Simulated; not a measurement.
# Er4I4O4, PBE: a self-consistent calculation at fixed positions

Program: an electronic-structure code (development build), plane waves with its own PAW datasets. The cell is disordered. It was generated, and needn't be a real material.

## Input

Lengths are in Å, energies in eV and positions fractional. Keys for the starting density, mixing and convergence are left out.

```yaml
crystal:
  lattice:
    - [6.264642, 0.280775, -1.206578]
    - [0.262752, 7.008082, -0.241324]
    - [1.140954, -0.691549, 6.909423]
  atoms:
    - { symbol: Er, position: [0.702747, 0.363075, 0.061192] }
    - { symbol: Er, position: [0.859844, 0.855271, 0.936639] }
    - { symbol: Er, position: [0.523758, 0.425726, 0.550014] }
    - { symbol: Er, position: [0.721375, 0.864017, 0.433076] }
    - { symbol: I, position: [0.377439, 0.719551, 0.93915] }
    - { symbol: I, position: [0.180341, 0.47889, 0.189562] }
    - { symbol: I, position: [0.222167, 0.932063, 0.305707] }
    - { symbol: I, position: [0.072811, 0.427671, 0.763273] }
    - { symbol: O, position: [0.197885, 0.915062, 0.702428] }
    - { symbol: O, position: [0.136971, 0.141098, 0.04941] }
    - { symbol: O, position: [0.354709, 0.188074, 0.866136] }
    - { symbol: O, position: [0.828342, 0.170815, 0.703242] }
kpoints:
  mp_grid: { grid: [3, 3, 3], shift: [0.0, 0.0, 0.5] }
magnetization:
  spin_polarized: false
scf:
  occupations: { method: fermi_dirac }
  lower_state_search: "off"
hamiltonian:
  pseudopotentials: { kind: paw }
  xc: pbe
basis:
  ecutwfc: 420
```

## Result

- Free energy: -80657.5726 eV per cell, -6721.4644 eV per atom (its zero depends on the PAW datasets)
- Energy extrapolated to zero smearing: -80656.3495 eV per cell
- Valence electrons: 180
- k-points at the start of the run: 14
- Spin: not polarised

Electrons near each atom are the smooth valence density's integral over a sphere (radii in Å: Er 1.40, I 1.40, O 0.95). The spheres may overlap, only waves up to 11 Å⁻¹ are summed, and the values aren't ionic charges.

| Atom | Electrons |
|---|---|
| Er 1 | 19.88 |
| Er 2 | 19.88 |
| Er 3 | 19.88 |
| Er 4 | 19.87 |
| I 5 | 15.11 |
| I 6 | 15.11 |
| I 7 | 15.03 |
| I 8 | 15.03 |
| O 9 | 5.31 |
| O 10 | 5.36 |
| O 11 | 5.31 |
| O 12 | 5.41 |

Long-wave Fourier components of the smooth valence density, as the integral over the cell of the density times exp(-iG·r), in electrons:

| h k l | d, Å | Re | Im |
|---|---|---|---|
| 0 0 1 | 6.980 | 21.4 | 4.39 |
| 0 1 0 | 6.937 | -9.65 | 7.24 |
| 1 0 0 | 6.360 | 0.29 | 1.62 |
| 0 1 -1 | 5.256 | -13.1 | 4.35 |
| 1 1 0 | 4.897 | 15.7 | 10.4 |
| 1 0 -1 | 4.749 | 23.3 | -9.37 |
| 1 0 1 | 4.655 | 13.9 | -1.80 |
| 0 1 1 | 4.641 | 0.18 | -7.36 |
| 1 -1 0 | 4.503 | 15.2 | 4.07 |
| 1 1 -1 | 4.218 | 9.64 | -6.19 |
| 1 -1 1 | 3.904 | -21.2 | 2.41 |
| 1 1 1 | 3.828 | 1.73 | -5.75 |
| 1 -1 -1 | 3.675 | -8.30 | -3.07 |
| 0 0 2 | 3.490 | 21.2 | 8.54 |

This state isn't known to be the ground state. Spin polarisation was switched off, and a magnetic state may lie much lower.
